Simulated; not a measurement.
# Bi2O9SrTa2, a composed functional: a self-consistent calculation at fixed positions

Program: an electronic-structure code (development build), plane waves with its own PAW datasets. The cell is strained, with displaced atoms. It was generated, and needn't be a real material.

## Input

Lengths are in Å, energies in eV and positions fractional. Keys for the starting density, mixing and convergence are left out.

```yaml
crystal:
  lattice:
    - [-1.97386991, 1.97811127, 12.9798608]
    - [2.16392487, -1.97232409, 13.0086421]
    - [2.00595372, 2.0044079, -12.97895688]
  atoms:
    - { symbol: Bi, position: [0.20271943, 0.20742119, 0.00636215] }
    - { symbol: Bi, position: [0.80264794, 0.80151729, 0.00667372] }
    - { symbol: O, position: [0.50502324, 0.50758229, 0.01137833] }
    - { symbol: O, position: [0.34354196, 0.34418096, 0.99186354] }
    - { symbol: O, position: [0.64823563, 0.65119087, 0.99695094] }
    - { symbol: Sr, position: [0.99438791, 0.00277216, 0.99839279] }
    - { symbol: O, position: [0.74988824, 0.2480939, 0.49828184] }
    - { symbol: O, position: [0.24516358, 0.75124355, 0.49601933] }
    - { symbol: O, position: [0.58093485, 0.07157786, 0.50137832] }
    - { symbol: O, position: [0.07542845, 0.57286815, 0.49531245] }
    - { symbol: O, position: [0.42080621, 0.93044094, 0.50301725] }
    - { symbol: O, position: [0.92042238, 0.42401676, 0.49527792] }
    - { symbol: Ta, position: [0.41068168, 0.41961992, 0.00152057] }
    - { symbol: Ta, position: [0.58391687, 0.58845064, 0.00155901] }
kpoints:
  mp_grid: { grid: [5, 4, 6], shift: [0.0, 0.5, 0.0] }
magnetization:
  spin_polarized: false
scf:
  occupations: { method: fermi_dirac }
  lower_state_search: "off"
hamiltonian:
  pseudopotentials: { kind: paw }
  xc: { exchange: rpw86, correlation: pbe }
basis:
  ecutwfc: 420
```

## Result

- Free energy: -53723.4637 eV per cell, -3837.3903 eV per atom (its zero depends on the PAW datasets)
- Energy extrapolated to zero smearing: -53723.4419 eV per cell
- Valence electrons: 120
- k-points at the start of the run: 60
- Spin: not polarised

Electrons near each atom are the smooth valence density's integral over a sphere (radii in Å: Bi 1.40, O 0.95, Sr 1.40, Ta 1.40). The spheres may overlap, only waves up to 11 Å⁻¹ are summed, and the values aren't ionic charges.

| Atom | Electrons |
|---|---|
| Bi 1 | 12.44 |
| Bi 2 | 12.44 |
| O 3 | 5.67 |
| O 4 | 5.80 |
| O 5 | 5.82 |
| Sr 6 | 7.98 |
| O 7 | 5.60 |
| O 8 | 5.60 |
| O 9 | 5.70 |
| O 10 | 5.77 |
| O 11 | 5.70 |
| O 12 | 5.77 |
| Ta 13 | 11.96 |
| Ta 14 | 12.06 |

Long-wave Fourier components of the smooth valence density, as the integral over the cell of the density times exp(-iG·r), in electrons:

| h k l | d, Å | Re | Im |
|---|---|---|---|
| 1 1 -1 | 12.993 | 1.85 | 0.07 |
| 2 2 -2 | 6.497 | 5.59 | -0.14 |
| 3 3 -3 | 4.331 | -22.5 | 0.20 |
| 0 1 0 | 4.126 | -13.6 | 0.12 |
| 1 0 -1 | 4.107 | -13.7 | 0.00 |
| 1 0 0 | 3.936 | -12.9 | 0.07 |
| 0 1 -1 | 3.936 | -13.9 | -0.12 |
| 1 2 -1 | 3.778 | -3.63 | 0.88 |
| 2 1 -2 | 3.736 | -3.96 | -0.25 |
| 2 1 -1 | 3.619 | -3.67 | 1.07 |
| 1 2 -2 | 3.618 | -3.73 | -0.53 |
| 2 3 -2 | 3.275 | 29.4 | -0.62 |
| 4 4 -4 | 3.248 | -11.7 | 0.37 |
| 3 2 -3 | 3.229 | 28.8 | 0.41 |

This state isn't known to be the ground state.
